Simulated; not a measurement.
# NaBiCs2Cl6, PBE0: a self-consistent calculation at fixed positions

Program: an electronic-structure code (development build), plane waves with its own PAW datasets. The cell matches entry 4002957 of the Crystallography Open Database, at 1.026 times its volume per atom.

## Input

Lengths are in Å, energies in eV and positions fractional. Keys for the starting density, mixing and convergence are left out.

```yaml
crystal:
  lattice:
    - [0.0, 5.468637, 5.468637]
    - [5.468637, 0.0, 5.468637]
    - [5.468637, 5.468637, 0.0]
  atoms:
    - { symbol: Na, position: [0.0, 0.0, 0.0] }
    - { symbol: Bi, position: [0.5, 0.5, 0.5] }
    - { symbol: Cs, position: [0.25, 0.25, 0.25] }
    - { symbol: Cs, position: [0.75, 0.75, 0.75] }
    - { symbol: Cl, position: [0.7477, 0.2523, 0.2523] }
    - { symbol: Cl, position: [0.2523, 0.7477, 0.2523] }
    - { symbol: Cl, position: [0.2523, 0.7477, 0.7477] }
    - { symbol: Cl, position: [0.7477, 0.2523, 0.7477] }
    - { symbol: Cl, position: [0.2523, 0.2523, 0.7477] }
    - { symbol: Cl, position: [0.7477, 0.7477, 0.2523] }
kpoints:
  mp_grid: { grid: [2, 2, 2], shift: [0, 0, 0] }
magnetization:
  spin_polarized: false
scf:
  occupations: { method: fermi_dirac }
hamiltonian:
  pseudopotentials: { kind: paw }
  xc: pbe0
basis:
  ecutwfc: 420
```

## Result

The hybrid ran on the mesh above. Its free energy and density were then corrected to a 3×3×3 mesh, by adding the change that a PBE run showed between the two meshes.

- Free energy: -31732.1332 eV per cell, -3173.2133 eV per atom (its zero depends on the PAW datasets)
- Valence electrons: 84
- k-points at the start of the run: 3
- Spin: not polarised

Electrons near each atom are the smooth valence density's integral over a sphere (radii in Å: Na 1.40, Bi 1.40, Cs 1.40, Cl 1.28). The spheres may overlap, only waves up to 11 Å⁻¹ are summed, and the values aren't ionic charges.

| Atom | Electrons |
|---|---|
| Na 1 | 8.26 |
| Bi 2 | 12.51 |
| Cs 3 | 6.67 |
| Cs 4 | 6.67 |
| Cl 5 | 6.23 |
| Cl 6 | 6.23 |
| Cl 7 | 6.23 |
| Cl 8 | 6.23 |
| Cl 9 | 6.23 |
| Cl 10 | 6.23 |

Long-wave Fourier components of the smooth valence density, as its integral over the cell times exp(-iG·r), in electrons:

| h k l | d, Å | Re | Im |
|---|---|---|---|
| 0 0 1 | 6.315 | -4.81 | 0.00 |
| 0 1 0 | 6.315 | -4.81 | 0.00 |
| 1 0 0 | 6.315 | -4.81 | 0.00 |
| 1 1 1 | 6.315 | -4.81 | 0.00 |
| 0 1 1 | 5.469 | 18.9 | 0.00 |
| 1 0 1 | 5.469 | 18.9 | 0.00 |
| 1 1 0 | 5.469 | 18.9 | 0.00 |
| 0 1 -1 | 3.867 | 16.4 | 0.00 |
| 1 0 -1 | 3.867 | 16.4 | 0.00 |
| 1 1 2 | 3.867 | 16.4 | 0.00 |
| 1 2 1 | 3.867 | 16.4 | 0.00 |
| 1 -1 0 | 3.867 | 16.4 | 0.00 |
| 2 1 1 | 3.867 | 16.4 | 0.00 |
| 0 1 2 | 3.298 | -1.53 | 0.00 |

This state isn't known to be the ground state.
